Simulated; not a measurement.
# BaCeO3, PBE: a self-consistent calculation at fixed positions

Program: an electronic-structure code (development build), plane waves with its own PAW datasets. The cell matches entry 1010406 of the Crystallography Open Database, at 0.978 times its volume per atom.

## Input

Lengths are in Å, energies in eV and positions fractional. Keys for the starting density, mixing and convergence are left out.

```yaml
crystal:
  lattice:
    - [4.344874, 0.0, 0.0]
    - [0.0, 4.344874, 0.0]
    - [0.0, 0.0, 4.344874]
  atoms:
    - { symbol: Ba, position: [0.0, 0.0, 0.0] }
    - { symbol: Ce, position: [0.5, 0.5, 0.5] }
    - { symbol: O, position: [0.5, 0.5, 0.0] }
    - { symbol: O, position: [0.0, 0.5, 0.5] }
    - { symbol: O, position: [0.5, 0.0, 0.5] }
kpoints:
  mp_grid: { grid: [4, 4, 4], shift: [0.0, 0.0, 0.0] }
magnetization:
  spin_polarized: false
scf:
  occupations: { method: fermi_dirac }
  lower_state_search: "off"
hamiltonian:
  pseudopotentials: { kind: paw }
  xc: pbe
basis:
  ecutwfc: 420
```

## Result

- Free energy: -14235.3851 eV per cell, -2847.0770 eV per atom (its zero depends on the PAW datasets)
- Energy extrapolated to zero smearing: -14235.3851 eV per cell
- Valence electrons: 40
- k-points at the start of the run: 10
- Spin: not polarised

Electrons near each atom are the smooth valence density's integral over a sphere (radii in Å: Ba 1.40, Ce 1.40, O 0.95). The spheres may overlap, only waves up to 11 Å⁻¹ are summed, and the values aren't ionic charges.

| Atom | Electrons |
|---|---|
| Ba 1 | 7.33 |
| Ce 2 | 9.88 |
| O 3 | 5.70 |
| O 4 | 5.70 |
| O 5 | 5.70 |

Long-wave Fourier components of the smooth valence density, as its integral over the cell times exp(-iG·r), in electrons:

| h k l | d, Å | Re | Im |
|---|---|---|---|
| 0 0 1 | 4.345 | -7.05 | 0.00 |
| 0 1 0 | 4.345 | -7.05 | 0.00 |
| 1 0 0 | 4.345 | -7.05 | 0.00 |
| 0 1 1 | 3.072 | 3.74 | 0.00 |
| 0 1 -1 | 3.072 | 3.74 | 0.00 |
| 1 0 1 | 3.072 | 3.74 | 0.00 |
| 1 0 -1 | 3.072 | 3.74 | 0.00 |
| 1 1 0 | 3.072 | 3.74 | 0.00 |
| 1 -1 0 | 3.072 | 3.74 | 0.00 |
| 1 1 1 | 2.509 | 11.0 | 0.00 |
| 1 1 -1 | 2.509 | 11.0 | 0.00 |
| 1 -1 1 | 2.509 | 11.0 | 0.00 |
| 1 -1 -1 | 2.509 | 11.0 | 0.00 |
| 0 0 2 | 2.172 | 13.7 | 0.00 |

This state isn't known to be the ground state.
